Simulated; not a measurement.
# Gd2Ge2Ti2, PBE: a self-consistent calculation at fixed positions

Program: an electronic-structure code (development build), plane waves with its own PAW datasets. The cell matches entry 1522160 of the Crystallography Open Database, at 1.003 times its volume per atom.

## Input

Lengths are in Å, energies in eV and positions fractional. Keys for the starting density, mixing and convergence are left out.

```yaml
crystal:
  lattice:
    - [0.0, 4.071018, 0.0]
    - [4.071018, 0.0, 0.0]
    - [2.035509, 2.035509, -7.745145]
  atoms:
    - { symbol: Gd, position: [0.3252, 0.3252, 0.3496] }
    - { symbol: Gd, position: [0.6748, 0.6748, 0.6504] }
    - { symbol: Ge, position: [0.1214, 0.1214, 0.7572] }
    - { symbol: Ge, position: [0.8786, 0.8786, 0.2428] }
    - { symbol: Ti, position: [0.0, 0.5, 0.0] }
    - { symbol: Ti, position: [0.5, 0.0, 0.0] }
kpoints:
  mp_grid: { grid: [5, 5, 3], shift: [0.0, 0.0, 0.5] }
magnetization:
  spin_polarized: false
scf:
  occupations: { method: fermi_dirac }
  lower_state_search: "off"
hamiltonian:
  pseudopotentials: { kind: paw }
  xc: pbe
basis:
  ecutwfc: 420
```

## Result

- Free energy: -32243.5589 eV per cell, -5373.9265 eV per atom (its zero depends on the PAW datasets)
- Energy extrapolated to zero smearing: -32242.6730 eV per cell
- Valence electrons: 88
- k-points at the start of the run: 24
- Spin: not polarised

Electrons near each atom are the smooth valence density's integral over a sphere (radii in Å: Gd 1.40, Ge 1.40, Ti 1.40). The spheres may overlap, only waves up to 11 Å⁻¹ are summed, and the values aren't ionic charges.

| Atom | Electrons |
|---|---|
| Gd 1 | 15.88 |
| Gd 2 | 15.88 |
| Ge 3 | 13.17 |
| Ge 4 | 13.17 |
| Ti 5 | 10.82 |
| Ti 6 | 10.82 |

Long-wave Fourier components of the smooth valence density, as its integral over the cell times exp(-iG·r), in electrons:

| h k l | d, Å | Re | Im |
|---|---|---|---|
| 0 0 1 | 7.745 | 4.10 | 0.00 |
| 0 1 0 | 3.937 | 4.39 | 0.00 |
| 0 1 1 | 3.937 | 4.39 | 0.00 |
| 1 0 0 | 3.937 | 4.39 | 0.00 |
| 1 0 1 | 3.937 | 4.39 | 0.00 |
| 0 0 2 | 3.873 | -12.8 | 0.00 |
| 0 1 2 | 3.197 | 8.58 | 0.00 |
| 0 1 -1 | 3.197 | 8.58 | 0.00 |
| 1 0 2 | 3.197 | 8.58 | 0.00 |
| 1 0 -1 | 3.197 | 8.58 | 0.00 |
| 1 1 1 | 2.879 | 25.3 | 0.00 |
| 1 -1 0 | 2.879 | 25.3 | 0.00 |
| 1 1 0 | 2.698 | -23.6 | 0.00 |
| 1 1 2 | 2.698 | -23.6 | 0.00 |

This state isn't known to be the ground state.
